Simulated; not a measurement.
# ScB2Co3, PBE: a self-consistent calculation at fixed positions

Program: an electronic-structure code (development build), plane waves with its own PAW datasets. The cell is disordered. It was generated, and needn't be a real material.

## Input

Lengths are in Å, energies in eV and positions fractional. Keys for the starting density, mixing and convergence are left out.

```yaml
crystal:
  lattice:
    - [3.641458, -0.128576, 1.231123]
    - [0.46103, 4.397284, -0.687807]
    - [-2.87244, -1.020905, 3.459186]
  atoms:
    - { symbol: Sc, position: [0.197073, 0.574207, 0.771906] }
    - { symbol: B, position: [0.198139, 0.208924, 0.251008] }
    - { symbol: B, position: [0.469835, 0.904811, 0.3381] }
    - { symbol: Co, position: [0.718004, 0.97348, 0.842493] }
    - { symbol: Co, position: [0.02251, 0.953136, 0.470623] }
    - { symbol: Co, position: [0.636959, 0.447826, 0.240352] }
kpoints:
  mp_grid: { grid: [5, 5, 5], shift: [0.5, 0.5, 0.5] }
magnetization:
  spin_polarized: false
scf:
  occupations: { method: gaussian, width: 0.0257 }
  lower_state_search: "off"
hamiltonian:
  pseudopotentials: { kind: paw }
  xc: pbe
basis:
  ecutwfc: 420
```

## Result

- Free energy: -17825.2213 eV per cell, -2970.8702 eV per atom (its zero depends on the PAW datasets)
- Energy extrapolated to zero smearing: -17825.2207 eV per cell
- Valence electrons: 68
- k-points at the start of the run: 63
- Spin: not polarised

Electrons near each atom are the smooth valence density's integral over a sphere (radii in Å: Sc 1.40, B 1.15, Co 1.39). The spheres may overlap, only waves up to 11 Å⁻¹ are summed, and the values aren't ionic charges.

| Atom | Electrons |
|---|---|
| Sc 1 | 10.04 |
| B 2 | 3.01 |
| B 3 | 3.14 |
| Co 4 | 17.07 |
| Co 5 | 17.34 |
| Co 6 | 17.10 |

Long-wave Fourier components of the smooth valence density, as its integral over the cell times exp(-iG·r), in electrons:

| h k l | d, Å | Re | Im |
|---|---|---|---|
| 0 1 0 | 4.066 | 9.34 | 4.70 |
| 0 0 1 | 3.938 | -5.28 | -0.75 |
| 0 1 -1 | 3.704 | 1.79 | -16.8 |
| 1 0 0 | 3.578 | 3.13 | 12.9 |
| 1 0 -1 | 3.322 | -17.2 | 1.75 |
| 1 1 -1 | 2.909 | 10.0 | 19.4 |
| 1 -1 0 | 2.894 | 11.2 | 0.59 |
| 1 1 0 | 2.518 | 16.2 | 10.6 |
| 0 1 1 | 2.377 | -13.1 | 9.98 |
| 1 -1 1 | 2.333 | -32.5 | 0.28 |
| 1 -1 -1 | 2.331 | 13.3 | 20.0 |
| 1 0 1 | 2.267 | -8.60 | 12.2 |
| 0 2 -1 | 2.224 | -10.9 | -5.81 |
| 1 1 -2 | 2.195 | 13.1 | 0.03 |

This state isn't known to be the ground state.
